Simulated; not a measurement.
# Rh2F2Cl2, RPBE: a self-consistent calculation at fixed positions

Program: an electronic-structure code (development build), plane waves with its own PAW datasets. The cell is a known structure type with other elements put in, then strained and with its atoms displaced. It was generated, and needn't be a real material.

## Input

Lengths are in Å, energies in eV and positions fractional. Keys for the starting density, mixing and convergence are left out.

```yaml
crystal:
  lattice:
    - [3.606768, 0.002357, 0.009995]
    - [0.00235, 3.598628, -0.002834]
    - [0.021178, -0.00602, 7.62588]
  atoms:
    - { symbol: Rh, position: [0.006245, 0.504528, 0.071778] }
    - { symbol: Rh, position: [0.492591, 0.016968, 0.933471] }
    - { symbol: F, position: [0.001431, 0.996283, 0.936871] }
    - { symbol: F, position: [0.510007, 0.508065, 0.058472] }
    - { symbol: Cl, position: [0.004483, 0.004987, 0.295689] }
    - { symbol: Cl, position: [0.492627, 0.504215, 0.701219] }
kpoints:
  mp_grid: { grid: [5, 5, 3], shift: [0.5, 0.0, 0.0] }
magnetization:
  spin_polarized: false
scf:
  occupations: { method: fermi_dirac }
  lower_state_search: "off"
hamiltonian:
  pseudopotentials: { kind: paw }
  xc: rpbe
basis:
  ecutwfc: 420
```

## Result

- Free energy: -16598.7622 eV per cell, -2766.4604 eV per atom (its zero depends on the PAW datasets)
- Energy extrapolated to zero smearing: -16598.6741 eV per cell
- Valence electrons: 62
- k-points at the start of the run: 38
- Spin: not polarised

Electrons near each atom are the smooth valence density's integral over a sphere (radii in Å: Rh 1.40, F 0.96, Cl 1.28). The spheres may overlap, only waves up to 11 Å⁻¹ are summed, and the values aren't ionic charges.

| Atom | Electrons |
|---|---|
| Rh 1 | 17.22 |
| Rh 2 | 17.26 |
| F 3 | 7.04 |
| F 4 | 7.05 |
| Cl 5 | 6.19 |
| Cl 6 | 6.18 |

Long-wave Fourier components of the smooth valence density, as its integral over the cell times exp(-iG·r), in electrons:

| h k l | d, Å | Re | Im |
|---|---|---|---|
| 0 0 1 | 7.626 | 37.0 | -0.31 |
| 0 0 2 | 3.813 | 17.0 | -0.45 |
| 1 0 0 | 3.607 | 0.02 | -1.06 |
| 0 1 0 | 3.599 | -0.05 | -0.55 |
| 1 0 1 | 3.268 | 0.10 | -13.4 |
| 0 1 -1 | 3.256 | -0.33 | -6.59 |
| 1 0 -1 | 3.253 | -0.36 | 12.3 |
| 0 1 1 | 3.252 | 0.60 | 5.73 |
| 1 0 2 | 2.627 | -0.49 | -4.86 |
| 0 1 -2 | 2.619 | -0.94 | -24.5 |
| 0 1 2 | 2.615 | 1.32 | 24.0 |
| 1 0 -2 | 2.613 | -0.98 | 4.51 |
| 1 1 0 | 2.549 | -3.54 | 0.61 |
| 1 -1 0 | 2.546 | -3.44 | -1.34 |

This state isn't known to be the ground state.
